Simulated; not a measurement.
# CaAuIn, ωPBEh: a self-consistent calculation at fixed positions

Program: an electronic-structure code (development build), plane waves with its own PAW datasets. The cell is a known structure type with other elements put in, then strained and with its atoms displaced. It was generated, and needn't be a real material.

## Input

Lengths are in Å, energies in eV and positions fractional. Keys for the starting density, mixing and convergence are left out.

```yaml
crystal:
  lattice:
    - [-0.006871, 3.320723, 3.326808]
    - [3.321234, -0.004883, 3.32482]
    - [3.338574, 3.336075, -0.022223]
  atoms:
    - { symbol: Ca, position: [0.993853, 0.0559, 0.026429] }
    - { symbol: Au, position: [0.198217, 0.257931, 0.289415] }
    - { symbol: In, position: [0.53051, 0.508881, 0.465746] }
kpoints:
  mp_grid: { grid: [3, 3, 3], shift: [0, 0, 0] }
magnetization:
  spin_polarized: false
scf:
  occupations: { method: fermi_dirac }
hamiltonian:
  pseudopotentials: { kind: paw }
  xc: wpbeh
basis:
  ecutwfc: 420
```

## Result

The hybrid ran on the mesh above. Its free energy and density were then corrected to a 5×5×5 mesh, by adding the change that a PBE run showed between the two meshes.

- Free energy: -20558.9936 eV per cell, -6852.9979 eV per atom (its zero depends on the PAW datasets)
- Valence electrons: 42
- k-points at the start of the run: 14
- Spin: not polarised

Electrons near each atom are the smooth valence density's integral over a sphere (radii in Å: Ca 1.40, Au 1.40, In 1.40). The spheres may overlap, only waves up to 11 Å⁻¹ are summed, and the values aren't ionic charges.

| Atom | Electrons |
|---|---|
| Ca 1 | 8.59 |
| Au 2 | 18.05 |
| In 3 | 11.56 |

Long-wave Fourier components of the smooth valence density, as its integral over the cell times exp(-iG·r), in electrons:

| h k l | d, Å | Re | Im |
|---|---|---|---|
| 0 0 1 | 3.870 | -5.78 | -16.7 |
| 1 0 0 | 3.847 | 2.29 | -11.3 |
| 0 1 0 | 3.844 | -3.46 | -15.8 |
| 1 1 1 | 3.836 | -3.59 | 11.2 |
| 1 1 0 | 3.337 | 1.45 | -7.36 |
| 0 1 1 | 3.333 | 1.14 | 2.08 |
| 1 0 1 | 3.331 | 1.47 | -1.58 |
| 1 0 -1 | 2.367 | 17.4 | 3.47 |
| 0 1 -1 | 2.365 | 18.9 | -0.64 |
| 1 1 2 | 2.360 | 18.1 | -3.52 |
| 1 -1 0 | 2.352 | 18.2 | 4.19 |
| 2 1 1 | 2.350 | 18.0 | -0.05 |
| 1 2 1 | 2.350 | 17.7 | -3.95 |
| 1 1 -1 | 2.020 | 2.92 | -4.50 |

This state isn't known to be the ground state.
